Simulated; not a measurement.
# Ga3Nd, PBE: a self-consistent calculation at fixed positions

Program: an electronic-structure code (development build), plane waves with its own PAW datasets. The cell is strained, with displaced atoms. It was generated, and needn't be a real material.

## Input

Lengths are in Å, energies in eV and positions fractional. Keys for the starting density, mixing and convergence are left out.

```yaml
crystal:
  lattice:
    - [4.648184, 0.06187, -0.047283]
    - [0.06187, 4.760412, 0.069626]
    - [-0.047283, 0.069626, 4.771224]
  atoms:
    - { symbol: Ga, position: [0.9647, 0.50051, 0.486359] }
    - { symbol: Ga, position: [0.509516, 0.971455, 0.480329] }
    - { symbol: Ga, position: [0.474251, 0.493516, 0.034329] }
    - { symbol: Nd, position: [0.991628, 0.000704, 0.00626] }
kpoints:
  mp_grid: { grid: [4, 4, 4], shift: [0.5, 0.5, 0.0] }
magnetization:
  spin_polarized: false
scf:
  occupations: { method: fermi_dirac }
  lower_state_search: "off"
hamiltonian:
  pseudopotentials: { kind: paw }
  xc: pbe
basis:
  ecutwfc: 420
```

## Result

- Free energy: -18679.6762 eV per cell, -4669.9191 eV per atom (its zero depends on the PAW datasets)
- Energy extrapolated to zero smearing: -18679.3608 eV per cell
- Valence electrons: 53
- k-points at the start of the run: 32
- Spin: not polarised

Electrons near each atom are the smooth valence density's integral over a sphere (radii in Å: Ga 1.40, Nd 1.40). The spheres may overlap, only waves up to 11 Å⁻¹ are summed, and the values aren't ionic charges.

| Atom | Electrons |
|---|---|
| Ga 1 | 11.71 |
| Ga 2 | 11.72 |
| Ga 3 | 11.73 |
| Nd 4 | 11.44 |

Long-wave Fourier components of the smooth valence density, as its integral over the cell times exp(-iG·r), in electrons:

| h k l | d, Å | Re | Im |
|---|---|---|---|
| 0 0 1 | 4.769 | -1.18 | -5.05 |
| 0 1 0 | 4.758 | -1.22 | 1.50 |
| 1 0 0 | 4.646 | -1.26 | 1.80 |
| 0 1 1 | 3.419 | -1.62 | -0.76 |
| 1 1 0 | 3.369 | -2.14 | -0.93 |
| 1 0 -1 | 3.363 | -1.65 | -5.90 |
| 0 1 -1 | 3.319 | -2.01 | -3.52 |
| 1 0 1 | 3.294 | -1.87 | -1.69 |
| 1 -1 0 | 3.280 | -1.90 | 1.69 |
| 1 1 1 | 2.760 | 31.0 | 4.60 |
| 1 -1 -1 | 2.748 | 30.4 | 1.53 |
| 1 1 -1 | 2.744 | 30.7 | 5.09 |
| 1 -1 1 | 2.660 | 30.2 | 0.91 |
| 0 0 2 | 2.385 | 27.1 | -0.45 |

This state isn't known to be the ground state.
